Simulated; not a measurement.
# Cs2Zr2Cu2Se6, a composed functional: a self-consistent calculation at fixed positions

Program: an electronic-structure code (development build), plane waves with its own PAW datasets. The cell is strained, with displaced atoms. It was generated, and needn't be a real material.

## Input

Lengths are in Å, energies in eV and positions fractional. Keys for the starting density, mixing and convergence are left out.

```yaml
crystal:
  lattice:
    - [3.913186, 0.028605, 0.021106]
    - [1.898545, -7.967069, 0.004871]
    - [-0.05524, -0.007328, -10.293908]
  atoms:
    - { symbol: Cs, position: [0.753685, 0.507691, 0.754402] }
    - { symbol: Cs, position: [0.240494, 0.472795, 0.244456] }
    - { symbol: Zr, position: [0.023959, 0.958828, 0.995556] }
    - { symbol: Zr, position: [0.964059, 0.992958, 0.515898] }
    - { symbol: Cu, position: [0.42814, 0.081237, 0.754817] }
    - { symbol: Cu, position: [0.501652, 0.930089, 0.249677] }
    - { symbol: Se, position: [0.40779, 0.221935, 0.952687] }
    - { symbol: Se, position: [0.573839, 0.783199, 0.447511] }
    - { symbol: Se, position: [0.637308, 0.761335, 0.045723] }
    - { symbol: Se, position: [0.359401, 0.242746, 0.52638] }
    - { symbol: Se, position: [0.109606, 0.896644, 0.752347] }
    - { symbol: Se, position: [0.977173, 0.099926, 0.25457] }
kpoints:
  mp_grid: { grid: [5, 3, 2], shift: [0.5, 0.5, 0.0] }
magnetization:
  spin_polarized: false
scf:
  occupations: { method: methfessel_paxton, width: 0.0416 }
  lower_state_search: "off"
hamiltonian:
  pseudopotentials: { kind: paw }
  xc:
    exchange: { pbe: { weight: 1.0, kappa: 1.177, mu: 0.1037 } }
    correlation: pbe
basis:
  ecutwfc: 420
```

## Result

- Free energy: -64938.4567 eV per cell, -5411.5381 eV per atom (its zero depends on the PAW datasets)
- Energy extrapolated to zero smearing: -64938.4567 eV per cell
- Valence electrons: 176
- k-points at the start of the run: 16
- Spin: not polarised

Electrons near each atom are the smooth valence density's integral over a sphere (radii in Å: Cs 1.40, Zr 1.40, Cu 1.40, Se 1.40). The spheres may overlap, only waves up to 11 Å⁻¹ are summed, and the values aren't ionic charges.

| Atom | Electrons |
|---|---|
| Cs 1 | 6.70 |
| Cs 2 | 6.69 |
| Zr 3 | 9.98 |
| Zr 4 | 9.93 |
| Cu 5 | 18.75 |
| Cu 6 | 18.79 |
| Se 7 | 15.04 |
| Se 8 | 15.14 |
| Se 9 | 15.20 |
| Se 10 | 15.01 |
| Se 11 | 15.38 |
| Se 12 | 15.19 |

Long-wave Fourier components of the smooth valence density, as its integral over the cell times exp(-iG·r), in electrons:

| h k l | d, Å | Re | Im |
|---|---|---|---|
| 0 0 1 | 10.293 | 0.66 | -0.92 |
| 0 1 0 | 7.981 | 70.0 | 1.15 |
| 0 1 1 | 6.311 | 12.2 | 3.14 |
| 0 1 -1 | 6.303 | -13.0 | 3.29 |
| 0 0 2 | 5.147 | -8.71 | 5.04 |
| 0 1 2 | 4.328 | -16.3 | 4.76 |
| 0 1 -2 | 4.323 | -22.0 | -1.02 |
| 0 2 0 | 3.990 | 0.36 | 5.80 |
| 1 0 0 | 3.813 | -31.1 | -13.8 |
| 1 1 0 | 3.788 | -30.1 | -9.92 |
| 0 2 1 | 3.722 | 6.79 | -2.45 |
| 0 2 -1 | 3.719 | -7.61 | -3.34 |
| 1 0 -1 | 3.588 | -15.9 | 2.42 |
| 1 1 -1 | 3.566 | 12.6 | -0.21 |

This state isn't known to be the ground state.
